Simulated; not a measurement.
# Cd2Ca4Cl2O6, PBE: a self-consistent calculation at fixed positions

Program: an electronic-structure code (development build), plane waves with its own PAW datasets. The cell is a known structure type with other elements put in, at an estimated volume. It was generated, and needn't be a real material.

## Input

Lengths are in Å, energies in eV and positions fractional. Keys for the starting density, mixing and convergence are left out.

```yaml
crystal:
  lattice:
    - [3.83739, 0.0, 0.0]
    - [-1.918695, 3.323279, 0.0]
    - [0.0, 0.0, 18.409506]
  atoms:
    - { symbol: Cd, position: [0.66667, 0.33333, 0.75] }
    - { symbol: Cd, position: [0.33333, 0.66667, 0.25] }
    - { symbol: Ca, position: [0.33333, 0.66667, 0.60842] }
    - { symbol: Ca, position: [0.66667, 0.33333, 0.10842] }
    - { symbol: Ca, position: [0.33333, 0.66667, 0.89158] }
    - { symbol: Ca, position: [0.66667, 0.33333, 0.39158] }
    - { symbol: Cl, position: [0.0, 0.0, 0.5] }
    - { symbol: Cl, position: [0.0, 0.0, 0.0] }
    - { symbol: O, position: [0.66667, 0.33333, 0.6353] }
    - { symbol: O, position: [0.33333, 0.66667, 0.1353] }
    - { symbol: O, position: [0.66667, 0.33333, 0.8647] }
    - { symbol: O, position: [0.33333, 0.66667, 0.3647] }
    - { symbol: O, position: [0.33333, 0.66667, 0.75] }
    - { symbol: O, position: [0.66667, 0.33333, 0.25] }
kpoints:
  mp_grid: { grid: [5, 5, 1], shift: [0.0, 0.0, 0.0] }
magnetization:
  spin_polarized: false
scf:
  occupations: { method: cold, width: 0.069 }
  lower_state_search: "off"
hamiltonian:
  pseudopotentials: { kind: paw }
  xc: pbe
basis:
  ecutwfc: 420
```

## Result

- Free energy: -29353.3058 eV per cell, -2096.6647 eV per atom (its zero depends on the PAW datasets)
- Energy extrapolated to zero smearing: -29353.3035 eV per cell
- Valence electrons: 130
- k-points at the start of the run: 5
- Spin: not polarised

Electrons near each atom are the smooth valence density's integral over a sphere (radii in Å: Cd 1.40, Ca 1.40, Cl 1.28, O 0.95). The spheres may overlap, only waves up to 11 Å⁻¹ are summed, and the values aren't ionic charges.

| Atom | Electrons |
|---|---|
| Cd 1 | 18.94 |
| Cd 2 | 18.94 |
| Ca 3 | 8.60 |
| Ca 4 | 8.60 |
| Ca 5 | 8.60 |
| Ca 6 | 8.60 |
| Cl 7 | 6.26 |
| Cl 8 | 6.26 |
| O 9 | 5.64 |
| O 10 | 5.64 |
| O 11 | 5.64 |
| O 12 | 5.64 |
| O 13 | 5.57 |
| O 14 | 5.57 |

Long-wave Fourier components of the smooth valence density, as its integral over the cell times exp(-iG·r), in electrons:

| h k l | d, Å | Re | Im |
|---|---|---|---|
| 0 0 2 | 9.205 | -32.1 | 0.00 |
| 0 0 4 | 4.602 | 5.96 | 0.00 |
| 1 0 0 | 3.323 | -33.0 | 0.00 |
| 1 -1 0 | 3.323 | -33.0 | 0.00 |
| 0 1 0 | 3.323 | -33.0 | 0.00 |
| 1 0 1 | 3.270 | -15.5 | 0.00 |
| 1 0 -1 | 3.270 | 15.5 | 0.00 |
| 1 -1 1 | 3.270 | 15.5 | 0.00 |
| 1 -1 -1 | 3.270 | -15.5 | 0.00 |
| 0 1 1 | 3.270 | 15.5 | 0.00 |
| 0 1 -1 | 3.270 | -15.5 | 0.00 |
| 0 1 2 | 3.126 | 24.8 | 0.00 |
| 0 1 -2 | 3.126 | 24.8 | 0.00 |
| 1 0 2 | 3.126 | 24.8 | 0.00 |

This state isn't known to be the ground state.
